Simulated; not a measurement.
# OI2, PBE: a self-consistent calculation at fixed positions

Program: an electronic-structure code (development build), plane waves with its own PAW datasets. The system is an isolated atom, molecule or cluster in a periodic box.

## Input

Lengths are in Å, energies in eV and positions fractional. Keys for the starting density, mixing and convergence are left out.

```yaml
crystal:
  lattice:
    - [11.278317, 0.0, 0.0]
    - [0.0, 11.278317, 0.0]
    - [0.0, 0.0, 11.278317]
  atoms:
    - { symbol: O, position: [0.5, 0.5, 0.5] }
    - { symbol: I, position: [0.639520567, 0.5, 0.596789676] }
    - { symbol: I, position: [0.360479433, 0.5, 0.596789676] }
kpoints:
  mp_grid: { grid: [1, 1, 1], shift: [0.0, 0.0, 0.0] }
magnetization:
  spin_polarized: false
scf:
  occupations: { method: gaussian, width: 0.0791 }
  lower_state_search: "off"
hamiltonian:
  pseudopotentials: { kind: paw }
  xc: pbe
basis:
  ecutwfc: 420
```

## Result

- Free energy: -15589.5301 eV per cell, -5196.5100 eV per atom (its zero depends on the PAW datasets)
- Energy extrapolated to zero smearing: -15589.5301 eV per cell
- Valence electrons: 40
- k-points at the start of the run: 1
- Spin: not polarised

Electrons near each atom are the smooth valence density's integral over a sphere (radii in Å: O 0.95, I 1.40). The spheres may overlap, only waves up to 11 Å⁻¹ are summed, and the values aren't ionic charges.

| Atom | Electrons |
|---|---|
| O 1 | 5.72 |
| I 2 | 15.21 |
| I 3 | 15.21 |

Long-wave Fourier components of the smooth valence density, as its integral over the cell times exp(-iG·r), in electrons:

| h k l | d, Å | Re | Im |
|---|---|---|---|
| 0 0 1 | 11.278 | -32.6 | 18.5 |
| 0 1 0 | 11.278 | -38.3 | 0.00 |
| 1 0 0 | 11.278 | -26.7 | 0.00 |
| 0 1 1 | 7.975 | 31.2 | -17.6 |
| 0 1 -1 | 7.975 | 31.2 | 17.6 |
| 1 0 1 | 7.975 | 22.1 | -11.4 |
| 1 0 -1 | 7.975 | 22.1 | 11.4 |
| 1 1 0 | 7.975 | 25.7 | 0.00 |
| 1 -1 0 | 7.975 | 25.7 | 0.00 |
| 1 1 1 | 6.511 | -21.2 | 10.9 |
| 1 1 -1 | 6.511 | -21.2 | -10.9 |
| 1 -1 1 | 6.511 | -21.2 | 10.9 |
| 1 -1 -1 | 6.511 | -21.2 | -10.9 |
| 0 0 2 | 5.639 | 15.5 | -26.7 |

This state isn't known to be the ground state.
